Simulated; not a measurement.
# Ta2O7SrLi2, r2SCAN: a self-consistent calculation at fixed positions

Program: an electronic-structure code (development build), plane waves with its own PAW datasets. The cell is strained, with displaced atoms. It was generated, and needn't be a real material.

## Input

Lengths are in Å, energies in eV and positions fractional. Keys for the starting density, mixing and convergence are left out.

```yaml
crystal:
  lattice:
    - [-0.019245, 3.885109, -0.053897]
    - [4.002392, -0.019245, -0.039057]
    - [2.081556, 2.057102, -9.150476]
  atoms:
    - { symbol: Ta, position: [0.367644, 0.373036, 0.233162] }
    - { symbol: Ta, position: [0.606892, 0.590415, 0.778347] }
    - { symbol: O, position: [0.261928, 0.247768, 0.42963] }
    - { symbol: O, position: [0.72189, 0.715398, 0.572711] }
    - { symbol: O, position: [0.584485, 0.111822, 0.799879] }
    - { symbol: O, position: [0.09387, 0.583232, 0.781663] }
    - { symbol: O, position: [0.391711, 0.882424, 0.220824] }
    - { symbol: O, position: [0.915475, 0.392074, 0.201162] }
    - { symbol: Sr, position: [0.004469, 0.00716, 0.991348] }
    - { symbol: O, position: [0.51995, 0.529718, 0.992986] }
    - { symbol: Li, position: [0.772709, 0.265689, 0.494769] }
    - { symbol: Li, position: [0.251828, 0.760178, 0.498241] }
kpoints:
  mp_grid: { grid: [5, 5, 2], shift: [0.5, 0.0, 0.5] }
magnetization:
  spin_polarized: false
scf:
  occupations: { method: fermi_dirac }
  lower_state_search: "off"
hamiltonian:
  pseudopotentials: { kind: paw }
  xc: r2scan
basis:
  ecutwfc: 500
```

## Result

- Free energy: -27851.6522 eV per cell, -2320.9710 eV per atom (its zero depends on the PAW datasets)
- Energy extrapolated to zero smearing: -27851.6522 eV per cell
- Valence electrons: 84
- k-points at the start of the run: 25
- Spin: not polarised

Electrons near each atom are the smooth valence density's integral over a sphere (radii in Å: Ta 1.40, O 0.95, Sr 1.40, Li 1.40). The spheres may overlap, only waves up to 11 Å⁻¹ are summed, and the values aren't ionic charges.

| Atom | Electrons |
|---|---|
| Ta 1 | 12.19 |
| Ta 2 | 12.27 |
| O 3 | 5.87 |
| O 4 | 5.81 |
| O 5 | 5.86 |
| O 6 | 5.89 |
| O 7 | 5.81 |
| O 8 | 5.87 |
| Sr 9 | 8.06 |
| O 10 | 5.82 |
| Li 11 | 3.25 |
| Li 12 | 3.28 |

Long-wave Fourier components of the smooth valence density, as the integral over the cell of the density times exp(-iG·r), in electrons:

| h k l | d, Å | Re | Im |
|---|---|---|---|
| 0 0 1 | 9.100 | 7.82 | 0.59 |
| 0 0 2 | 4.550 | -12.8 | 2.76 |
| 0 1 1 | 3.925 | -13.8 | -2.06 |
| 0 1 0 | 3.892 | -13.5 | -1.34 |
| 1 0 1 | 3.820 | -15.6 | -0.03 |
| 1 0 0 | 3.777 | -11.6 | -1.41 |
| 0 1 2 | 3.371 | 16.6 | 3.10 |
| 1 0 2 | 3.313 | 14.2 | 0.32 |
| 0 1 -1 | 3.310 | 11.6 | 2.04 |
| 1 0 -1 | 3.231 | 13.5 | 2.36 |
| 0 0 3 | 3.033 | -14.2 | 2.00 |
| 1 -1 0 | 2.801 | 8.34 | -0.22 |
| 1 1 1 | 2.773 | 7.69 | 1.40 |
| 0 1 3 | 2.720 | 1.62 | 3.48 |

This state isn't known to be the ground state.
